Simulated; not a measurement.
# GaAu, a composed functional: a self-consistent calculation at fixed positions

Program: an electronic-structure code (development build), plane waves with its own PAW datasets. The cell is a known structure type with other elements put in, at an estimated volume. It was generated, and needn't be a real material.

## Input

Lengths are in Å, energies in eV and positions fractional. Keys for the starting density, mixing and convergence are left out.

```yaml
crystal:
  lattice:
    - [0.0, 2.630732, 2.630732]
    - [2.630732, 0.0, 2.630732]
    - [2.630732, 2.630732, 0.0]
  atoms:
    - { symbol: Ga, position: [0.0, 0.0, 0.0] }
    - { symbol: Au, position: [0.5, 0.5, 0.5] }
kpoints:
  mp_grid: { grid: [6, 6, 6], shift: [0.0, 0.0, 0.0] }
magnetization:
  spin_polarized: false
scf:
  occupations: { method: fermi_dirac }
  lower_state_search: "off"
hamiltonian:
  pseudopotentials: { kind: paw }
  xc: { exchange: { pbe: 0.25, slater: 0.75 }, correlation: lyp }
basis:
  ecutwfc: 420
```

## Result

- Free energy: -16552.4661 eV per cell, -8276.2331 eV per atom (its zero depends on the PAW datasets)
- Energy extrapolated to zero smearing: -16552.4522 eV per cell
- Valence electrons: 32
- k-points at the start of the run: 16
- Spin: not polarised

Electrons near each atom are the smooth valence density's integral over a sphere (radii in Å: Ga 1.40, Au 1.40). The spheres may overlap, only waves up to 11 Å⁻¹ are summed, and the values aren't ionic charges.

| Atom | Electrons |
|---|---|
| Ga 1 | 12.24 |
| Au 2 | 17.99 |

Long-wave Fourier components of the smooth valence density, as the integral over the cell of the density times exp(-iG·r), in electrons:

| h k l | d, Å | Re | Im |
|---|---|---|---|
| 0 0 1 | 3.038 | -2.70 | 0.00 |
| 0 1 0 | 3.038 | -2.70 | 0.00 |
| 1 0 0 | 3.038 | -2.70 | 0.00 |
| 1 1 1 | 3.038 | -2.70 | 0.00 |
| 0 1 1 | 2.631 | 18.6 | 0.00 |
| 1 0 1 | 2.631 | 18.6 | 0.00 |
| 1 1 0 | 2.631 | 18.6 | 0.00 |
| 1 2 1 | 1.860 | 12.7 | 0.00 |
| 2 1 1 | 1.860 | 12.7 | 0.00 |
| 0 1 -1 | 1.860 | 12.7 | 0.00 |
| 1 0 -1 | 1.860 | 12.7 | 0.00 |
| 1 1 2 | 1.860 | 12.7 | 0.00 |
| 1 -1 0 | 1.860 | 12.7 | 0.00 |
| 1 1 -1 | 1.586 | 1.34 | 0.00 |

This state isn't known to be the ground state.
